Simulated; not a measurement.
# CsCl, PBEsol: a self-consistent calculation at fixed positions

Program: an electronic-structure code (development build), plane waves with its own PAW datasets. The cell matches entry 9008620 of the Crystallography Open Database, at 0.978 times its volume per atom.

## Input

Lengths are in Å, energies in eV and positions fractional. Keys for the starting density, mixing and convergence are left out.

```yaml
crystal:
  lattice:
    - [0.0, 3.48422363, 3.48422363]
    - [3.48422363, 0.0, 3.48422363]
    - [3.48422363, 3.48422363, 0.0]
  atoms:
    - { symbol: Cs, position: [0.0, 0.0, 0.0] }
    - { symbol: Cl, position: [0.5, 0.5, 0.5] }
kpoints:
  mp_grid: { grid: [5, 5, 5], shift: [0.0, 0.0, 0.0] }
magnetization:
  spin_polarized: false
scf:
  occupations: { method: fermi_dirac }
  lower_state_search: "off"
hamiltonian:
  pseudopotentials: { kind: paw }
  xc: pbesol
basis:
  ecutwfc: 420
```

## Result

- Free energy: -6650.5439 eV per cell, -3325.2720 eV per atom (its zero depends on the PAW datasets)
- Energy extrapolated to zero smearing: -6650.5439 eV per cell
- Valence electrons: 16
- k-points at the start of the run: 10
- Spin: not polarised

Electrons near each atom are the smooth valence density's integral over a sphere (radii in Å: Cs 1.40, Cl 1.28). The spheres may overlap, only waves up to 11 Å⁻¹ are summed, and the values aren't ionic charges.

| Atom | Electrons |
|---|---|
| Cs 1 | 6.69 |
| Cl 2 | 6.19 |

Long-wave Fourier components of the smooth valence density, as its integral over the cell times exp(-iG·r), in electrons:

| h k l | d, Å | Re | Im |
|---|---|---|---|
| 0 1 0 | 4.023 | -0.21 | 0.00 |
| 1 0 0 | 4.023 | -0.21 | 0.00 |
| 0 0 1 | 4.023 | -0.21 | 0.00 |
| 1 1 1 | 4.023 | -0.21 | 0.00 |
| 1 1 0 | 3.484 | 8.24 | 0.00 |
| 0 1 1 | 3.484 | 8.24 | 0.00 |
| 1 0 1 | 3.484 | 8.24 | 0.00 |
| 1 -1 0 | 2.464 | 4.22 | 0.00 |
| 0 1 -1 | 2.464 | 4.22 | 0.00 |
| 1 0 -1 | 2.464 | 4.22 | 0.00 |
| 1 2 1 | 2.464 | 4.22 | 0.00 |
| 2 1 1 | 2.464 | 4.22 | 0.00 |
| 1 1 2 | 2.464 | 4.22 | 0.00 |
| 0 2 1 | 2.101 | -0.70 | 0.00 |

This state isn't known to be the ground state.
